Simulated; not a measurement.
# O6Hg4B2, r2SCAN with spin-orbit coupling: a self-consistent calculation at fixed positions

Program: an electronic-structure code (development build), plane waves with its own PAW datasets. The cell is a known structure type with other elements put in, at an estimated volume. It was generated, and needn't be a real material.

## Input

Lengths are in Å, energies in eV and positions fractional. Keys for the starting density, mixing and convergence are left out.

```yaml
crystal:
  lattice:
    - [5.148262, 0.0, 0.0]
    - [2.574131, -4.499626, 0.0]
    - [0.753833, 0.0, -6.321821]
  atoms:
    - { symbol: O, position: [0.202, 0.596, 0.25] }
    - { symbol: O, position: [0.798, 0.404, 0.75] }
    - { symbol: Hg, position: [0.332, 0.336, 0.75] }
    - { symbol: Hg, position: [0.668, 0.664, 0.25] }
    - { symbol: O, position: [0.573, 0.21, 0.293] }
    - { symbol: O, position: [0.217, 0.21, 0.207] }
    - { symbol: O, position: [0.427, 0.79, 0.707] }
    - { symbol: O, position: [0.783, 0.79, 0.793] }
    - { symbol: Hg, position: [0.0, 0.0, 0.5] }
    - { symbol: Hg, position: [0.0, 0.0, 0.0] }
    - { symbol: B, position: [0.333, 0.334, 0.25] }
    - { symbol: B, position: [0.667, 0.666, 0.75] }
kpoints:
  mp_grid: { grid: [4, 4, 3], shift: [0.0, 0.5, 0.5] }
magnetization:
  noncollinear: true
  spin_orbit: true
scf:
  occupations: { method: fermi_dirac }
hamiltonian:
  pseudopotentials: { kind: paw_fr }
  xc: r2scan
basis:
  ecutwfc: 500
```

## Result

- Free energy: -58919.9330 eV per cell, -4909.9944 eV per atom (its zero depends on the PAW datasets)
- Energy extrapolated to zero smearing: -58919.8870 eV per cell
- Valence electrons: 122
- k-points at the start of the run: 48 (the crystal's symmetry wasn't imposed)
- Spin: spinor wavefunctions, with every site's spin moment under 0.01 μB

Electrons near each atom are the smooth valence density's integral over a sphere (radii in Å: O 0.95, Hg 1.40, B 1.15). The spheres may overlap, only waves up to 11 Å⁻¹ are summed, and the values aren't ionic charges.

| Atom | Electrons |
|---|---|
| O 1 | 6.06 |
| O 2 | 6.06 |
| Hg 3 | 18.43 |
| Hg 4 | 18.43 |
| O 5 | 6.12 |
| O 6 | 6.12 |
| O 7 | 6.12 |
| O 8 | 6.12 |
| Hg 9 | 18.34 |
| Hg 10 | 18.34 |
| B 11 | 9.03 |
| B 12 | 9.03 |

Long-wave Fourier components of the smooth valence density, as its integral over the cell times exp(-iG·r), in electrons:

| h k l | d, Å | Re | Im |
|---|---|---|---|
| 0 1 0 | 4.500 | 9.89 | 0.00 |
| 1 0 0 | 4.445 | 9.76 | 0.00 |
| 1 1 0 | 4.445 | 9.76 | 0.00 |
| 1 0 1 | 3.826 | 10.8 | 0.00 |
| 1 1 1 | 3.826 | -10.8 | 0.00 |
| 0 1 1 | 3.666 | 8.81 | 0.00 |
| 0 1 -1 | 3.666 | -8.81 | 0.00 |
| 1 0 -1 | 3.472 | -4.20 | 0.00 |
| 1 1 -1 | 3.472 | 4.20 | 0.00 |
| 0 0 2 | 3.161 | -28.4 | 0.00 |
| 1 0 2 | 2.711 | 31.5 | 0.00 |
| 1 1 2 | 2.711 | 31.5 | 0.00 |
| 1 2 0 | 2.587 | 41.9 | 0.00 |
| 1 -1 0 | 2.587 | 41.9 | 0.00 |

This state isn't known to be the ground state.
